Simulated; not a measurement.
# Yb2Sb2, PBE: a self-consistent calculation at fixed positions

Program: an electronic-structure code (development build), plane waves with its own PAW datasets. The cell is a known structure type with other elements put in, at an estimated volume. It was generated, and needn't be a real material.

## Input

Lengths are in Å, energies in eV and positions fractional. Keys for the starting density, mixing and convergence are left out.

```yaml
crystal:
  lattice:
    - [6.04260458, 3.02130229, 3.02130229]
    - [3.02130229, 6.04260458, 3.02130229]
    - [3.02130229, 3.02130229, 6.04260458]
  atoms:
    - { symbol: Yb, position: [0.0, 0.0, 0.0], spin: 1.0 }
    - { symbol: Yb, position: [0.5, 0.5, 0.5], spin: 1.0 }
    - { symbol: Sb, position: [0.25, 0.25, 0.25] }
    - { symbol: Sb, position: [0.75, 0.75, 0.75] }
kpoints:
  mp_grid: { grid: [5, 5, 5], shift: [0.0, 0.0, 0.0] }
magnetization:
  spin_polarized: true
scf:
  occupations: { method: fermi_dirac, width: 0.0901 }
hamiltonian:
  pseudopotentials: { kind: paw }
  xc: pbe
basis:
  ecutwfc: 420
```

## Result

- Free energy: -40562.3119 eV per cell, -10140.5780 eV per atom (its zero depends on the PAW datasets)
- Energy extrapolated to zero smearing: -40562.2033 eV per cell
- Valence electrons: 78
- k-points at the start of the run: 19
- Spin: collinear, with every site's spin moment under 0.01 μB

Electrons near each atom are the smooth valence density's integral over a sphere (radii in Å: Yb 1.40, Sb 1.40). The spheres may overlap, only waves up to 11 Å⁻¹ are summed, and the values aren't ionic charges.

| Atom | Electrons |
|---|---|
| Yb 1 | 22.07 |
| Yb 2 | 22.07 |
| Sb 3 | 13.31 |
| Sb 4 | 13.31 |

Long-wave Fourier components of the smooth valence density, as its integral over the cell times exp(-iG·r), in electrons:

| h k l | d, Å | Re | Im |
|---|---|---|---|
| 2 2 2 | 3.489 | 15.5 | 0.00 |
| 1 0 1 | 3.489 | 15.5 | 0.00 |
| 1 1 0 | 3.489 | 15.5 | 0.00 |
| 0 1 1 | 3.489 | 15.5 | 0.00 |
| 1 1 2 | 3.021 | 50.8 | 0.00 |
| 1 2 1 | 3.021 | 50.8 | 0.00 |
| 2 1 1 | 3.021 | 50.8 | 0.00 |
| 2 3 3 | 2.136 | 38.0 | 0.00 |
| 3 2 3 | 2.136 | 38.0 | 0.00 |
| 0 1 -1 | 2.136 | 38.0 | 0.00 |
| 3 3 2 | 2.136 | 38.0 | 0.00 |
| 1 0 -1 | 2.136 | 38.0 | 0.00 |
| 1 -1 0 | 2.136 | 38.0 | 0.00 |
| 3 3 4 | 1.822 | 11.1 | 0.00 |

This state isn't known to be the ground state.
